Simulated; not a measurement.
# Ge4La4, r2SCAN: a self-consistent calculation at fixed positions

Program: an electronic-structure code (development build), plane waves with its own PAW datasets. The cell is strained, with displaced atoms. It was generated, and needn't be a real material.

## Input

Lengths are in Å, energies in eV and positions fractional. Keys for the starting density, mixing and convergence are left out.

```yaml
crystal:
  lattice:
    - [4.507149, 0.057608, -0.049584]
    - [2.1666, -6.500916, -0.127073]
    - [0.073359, -0.10023, -6.843905]
  atoms:
    - { symbol: Ge, position: [0.379317, 0.184801, 0.451258] }
    - { symbol: Ge, position: [0.575801, 0.795584, 0.945209] }
    - { symbol: Ge, position: [0.60456, 0.776017, 0.554199] }
    - { symbol: Ge, position: [0.410008, 0.19418, 0.052765] }
    - { symbol: La, position: [0.030281, 0.88328, 0.217538] }
    - { symbol: La, position: [0.963454, 0.105629, 0.756645] }
    - { symbol: La, position: [0.254878, 0.558541, 0.756153] }
    - { symbol: La, position: [0.80865, 0.429711, 0.247815] }
kpoints:
  mp_grid: { grid: [4, 3, 3], shift: [0.5, 0.0, 0.5] }
magnetization:
  spin_polarized: false
scf:
  occupations: { method: gaussian, width: 0.0115 }
  lower_state_search: "off"
hamiltonian:
  pseudopotentials: { kind: paw }
  xc: r2scan
basis:
  ecutwfc: 500
```

## Result

- Free energy: -42276.7274 eV per cell, -5284.5909 eV per atom (its zero depends on the PAW datasets)
- Energy extrapolated to zero smearing: -42276.7274 eV per cell
- Valence electrons: 100
- k-points at the start of the run: 18
- Spin: not polarised

Electrons near each atom are the smooth valence density's integral over a sphere (radii in Å: Ge 1.40, La 1.40). The spheres may overlap, only waves up to 11 Å⁻¹ are summed, and the values aren't ionic charges.

| Atom | Electrons |
|---|---|
| Ge 1 | 13.02 |
| Ge 2 | 13.16 |
| Ge 3 | 13.05 |
| Ge 4 | 13.10 |
| La 5 | 8.28 |
| La 6 | 8.28 |
| La 7 | 8.33 |
| La 8 | 8.30 |

Long-wave Fourier components of the smooth valence density, as its integral over the cell times exp(-iG·r), in electrons:

| h k l | d, Å | Re | Im |
|---|---|---|---|
| 0 0 1 | 6.840 | 2.51 | 0.75 |
| 0 1 0 | 6.526 | 12.5 | 1.03 |
| 0 1 1 | 4.796 | -9.77 | -0.41 |
| 0 1 -1 | 4.651 | 13.0 | 1.12 |
| 1 0 0 | 4.294 | -22.7 | -1.99 |
| 1 1 0 | 4.224 | -21.8 | -4.48 |
| 1 0 1 | 3.655 | -0.57 | -3.03 |
| 1 1 1 | 3.645 | 6.12 | 5.03 |
| 1 0 -1 | 3.619 | -1.04 | 2.52 |
| 1 1 -1 | 3.545 | -0.26 | -0.26 |
| 0 0 2 | 3.420 | 14.1 | -1.66 |
| 0 2 0 | 3.263 | -25.4 | -4.70 |
| 1 -1 0 | 3.172 | 13.1 | 0.54 |
| 1 2 0 | 3.089 | 11.6 | 3.48 |

This state isn't known to be the ground state.
